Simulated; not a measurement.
# Sn2Li5, PBE: a self-consistent calculation at fixed positions

Program: an electronic-structure code (development build), plane waves with its own PAW datasets. The cell matches entry 7221114 of the Crystallography Open Database, at 1.027 times its volume per atom.

## Input

Lengths are in Å, energies in eV and positions fractional. Keys for the starting density, mixing and convergence are left out.

```yaml
crystal:
  lattice:
    - [2.391146, 4.141585, 0.0]
    - [-2.391146, 4.141585, 0.0]
    - [0.0, -2.761057, 6.668976]
  atoms:
    - { symbol: Sn, position: [0.0727, 0.0727, 0.2181] }
    - { symbol: Sn, position: [0.9273, 0.9273, 0.7819] }
    - { symbol: Li, position: [0.5, 0.5, 0.5] }
    - { symbol: Li, position: [0.21, 0.21, 0.63] }
    - { symbol: Li, position: [0.79, 0.79, 0.37] }
    - { symbol: Li, position: [0.352, 0.352, 0.056] }
    - { symbol: Li, position: [0.648, 0.648, 0.944] }
kpoints:
  mp_grid: { grid: [5, 5, 3], shift: [0.0, 0.0, 0.5] }
magnetization:
  spin_polarized: false
scf:
  occupations: { method: fermi_dirac }
  lower_state_search: "off"
hamiltonian:
  pseudopotentials: { kind: paw }
  xc: pbe
basis:
  ecutwfc: 420
```

## Result

- Free energy: -13074.6438 eV per cell, -1867.8063 eV per atom (its zero depends on the PAW datasets)
- Energy extrapolated to zero smearing: -13074.6169 eV per cell
- Valence electrons: 43
- k-points at the start of the run: 24
- Spin: not polarised

Electrons near each atom are the smooth valence density's integral over a sphere (radii in Å: Sn 1.40, Li 1.40). The spheres may overlap, only waves up to 11 Å⁻¹ are summed, and the values aren't ionic charges.

| Atom | Electrons |
|---|---|
| Sn 1 | 12.27 |
| Sn 2 | 12.27 |
| Li 3 | 2.50 |
| Li 4 | 2.69 |
| Li 5 | 2.69 |
| Li 6 | 2.61 |
| Li 7 | 2.61 |

Long-wave Fourier components of the smooth valence density, as its integral over the cell times exp(-iG·r), in electrons:

| h k l | d, Å | Re | Im |
|---|---|---|---|
| 0 0 1 | 6.669 | 3.63 | 0.00 |
| 0 1 0 | 4.056 | 14.6 | 0.00 |
| 1 1 -1 | 4.056 | 14.6 | 0.00 |
| 1 0 0 | 4.056 | 14.6 | 0.00 |
| 0 1 -1 | 3.827 | 9.16 | 0.00 |
| 1 1 0 | 3.827 | 9.15 | 0.00 |
| 1 0 -1 | 3.827 | 9.16 | 0.00 |
| 0 0 2 | 3.334 | -11.9 | 0.00 |
| 0 1 1 | 3.190 | -3.65 | 0.00 |
| 1 0 1 | 3.190 | -3.65 | 0.00 |
| 1 1 -2 | 3.190 | -3.65 | 0.00 |
| 0 1 -2 | 2.878 | -8.37 | 0.00 |
| 1 0 -2 | 2.878 | -8.37 | 0.00 |
| 1 1 1 | 2.878 | -8.37 | 0.00 |

This state isn't known to be the ground state.
